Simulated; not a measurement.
# Tl2Os2AlC, r2SCAN: a self-consistent calculation at fixed positions

Program: an electronic-structure code (development build), plane waves with its own PAW datasets. The cell is a known structure type with other elements put in, at an estimated volume. It was generated, and needn't be a real material.

## Input

Lengths are in Å, energies in eV and positions fractional. Keys for the starting density, mixing and convergence are left out.

```yaml
crystal:
  lattice:
    - [-2.06384298, 3.0566265, 4.42059225]
    - [4.12768596, 0.0, 0.0]
    - [2.06384298, 3.0566265, -4.42059225]
  atoms:
    - { symbol: Tl, position: [0.19019, 0.69019, 0.80981] }
    - { symbol: Tl, position: [0.80981, 0.30981, 0.19019] }
    - { symbol: Os, position: [0.29263, 0.0, 0.29263] }
    - { symbol: Os, position: [0.70737, 0.0, 0.70737] }
    - { symbol: Al, position: [0.5, 0.5, 0.5] }
    - { symbol: C, position: [0.0, 0.0, 0.0] }
kpoints:
  mp_grid: { grid: [4, 5, 4], shift: [0.0, 0.0, 0.0] }
magnetization:
  spin_polarized: false
scf:
  occupations: { method: fermi_dirac }
  lower_state_search: "off"
hamiltonian:
  pseudopotentials: { kind: paw }
  xc: r2scan
basis:
  ecutwfc: 500
```

## Result

- Free energy: -46499.2492 eV per cell, -7749.8749 eV per atom (its zero depends on the PAW datasets)
- Energy extrapolated to zero smearing: -46499.2021 eV per cell
- Valence electrons: 65
- k-points at the start of the run: 27
- Spin: not polarised

Electrons near each atom are the smooth valence density's integral over a sphere (radii in Å: Tl 1.40, Os 1.40, Al 1.40, C 1.06). The spheres may overlap, only waves up to 11 Å⁻¹ are summed, and the values aren't ionic charges.

| Atom | Electrons |
|---|---|
| Tl 1 | 11.25 |
| Tl 2 | 11.25 |
| Os 3 | 15.45 |
| Os 4 | 15.45 |
| Al 5 | 2.66 |
| C 6 | 4.33 |

Long-wave Fourier components of the smooth valence density, as its integral over the cell times exp(-iG·r), in electrons:

| h k l | d, Å | Re | Im |
|---|---|---|---|
| 0 0 1 | 5.028 | 2.14 | 0.00 |
| 1 0 0 | 5.028 | 2.14 | 0.00 |
| 1 0 -1 | 4.421 | 15.1 | 0.00 |
| 0 1 0 | 3.740 | 17.7 | 0.00 |
| 1 -1 -1 | 3.740 | 17.7 | 0.00 |
| 0 1 1 | 3.421 | -17.8 | 0.00 |
| 1 -1 0 | 3.421 | -17.8 | 0.00 |
| 1 0 1 | 3.057 | 0.75 | 0.00 |
| 0 1 -1 | 2.705 | 7.14 | 0.00 |
| 1 1 0 | 2.705 | 7.14 | 0.00 |
| 1 -1 -2 | 2.705 | 7.14 | 0.00 |
| 2 -1 -1 | 2.705 | 7.14 | 0.00 |
| 1 0 -2 | 2.655 | -13.3 | 0.00 |
| 2 0 -1 | 2.655 | -13.3 | 0.00 |

This state isn't known to be the ground state.
